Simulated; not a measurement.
# Hf2Ge2Te8, r2SCAN: a self-consistent calculation at fixed positions

Program: an electronic-structure code (development build), plane waves with its own PAW datasets. The cell is a slab in vacuum. It was generated, and needn't be a real material.

## Input

Lengths are in Å, energies in eV and positions fractional. Keys for the starting density, mixing and convergence are left out.

```yaml
crystal:
  lattice:
    - [4.138644, 0.0, 0.0]
    - [2.259485, 7.862365, 0.0]
    - [0.0, 0.0, 26.65686615]
  atoms:
    - { symbol: Hf, position: [0.572206, 0.685941, 0.68113281] }
    - { symbol: Hf, position: [0.333402, 0.293878, 0.45835244] }
    - { symbol: Ge, position: [0.187271, 0.523628, 0.53807282] }
    - { symbol: Ge, position: [0.807527, 0.445215, 0.31886719] }
    - { symbol: Te, position: [0.939652, 0.963188, 0.65090996] }
    - { symbol: Te, position: [0.961899, 0.044414, 0.45463753] }
    - { symbol: Te, position: [0.006413, 0.818049, 0.32072872] }
    - { symbol: Te, position: [0.913463, 0.185722, 0.5250495] }
    - { symbol: Te, position: [0.16588, 0.459432, 0.63350573] }
    - { symbol: Te, position: [0.603296, 0.551062, 0.42410245] }
    - { symbol: Te, position: [0.398605, 0.235216, 0.32968634] }
    - { symbol: Te, position: [0.555704, 0.757846, 0.54578001] }
kpoints:
  mp_grid: { grid: [5, 3, 1], shift: [0.5, 0.5, 0.0] }
magnetization:
  spin_polarized: false
scf:
  occupations: { method: fermi_dirac }
  lower_state_search: "off"
hamiltonian:
  pseudopotentials: { kind: paw }
  xc: r2scan
efield:
  axis: 3
  dipole_correction: true
  amplitude: 0.268
basis:
  ecutwfc: 500
```

## Result

- Free energy: -96027.0261 eV per cell, -8002.2522 eV per atom (its zero depends on the PAW datasets)
- Energy extrapolated to zero smearing: -96026.9056 eV per cell
- Valence electrons: 208
- k-points at the start of the run: 8
- Spin: not polarised

Electrons near each atom are the smooth valence density's integral over a sphere (radii in Å: Hf 1.40, Ge 1.40, Te 1.40). The spheres may overlap, only waves up to 11 Å⁻¹ are summed, and the values aren't ionic charges.

| Atom | Electrons |
|---|---|
| Hf 1 | 23.57 |
| Hf 2 | 23.96 |
| Ge 3 | 12.82 |
| Ge 4 | 12.63 |
| Te 5 | 13.99 |
| Te 6 | 14.61 |
| Te 7 | 13.85 |
| Te 8 | 14.64 |
| Te 9 | 14.17 |
| Te 10 | 14.09 |
| Te 11 | 14.07 |
| Te 12 | 14.02 |

Long-wave Fourier components of the smooth valence density, as its integral over the cell times exp(-iG·r), in electrons:

| h k l | d, Å | Re | Im |
|---|---|---|---|
| 0 0 1 | 26.657 | -150 | -1.01 |
| 0 0 2 | 13.328 | 33.8 | 0.19 |
| 0 0 3 | 8.886 | 30.0 | -1.79 |
| 0 1 0 | 7.862 | -26.8 | -3.29 |
| 0 1 1 | 7.541 | -13.6 | 13.0 |
| 0 1 -1 | 7.541 | 50.2 | 14.5 |
| 0 1 2 | 6.772 | 34.3 | -30.6 |
| 0 1 -2 | 6.772 | -36.6 | -32.4 |
| 0 0 4 | 6.664 | -2.37 | 10.6 |
| 0 1 3 | 5.888 | -23.6 | 32.3 |
| 0 1 -3 | 5.888 | 5.08 | 34.4 |
| 0 0 5 | 5.331 | -54.1 | -22.2 |
| 0 1 4 | 5.084 | 6.55 | -13.9 |
| 0 1 -4 | 5.084 | 8.87 | -17.6 |

This state isn't known to be the ground state.
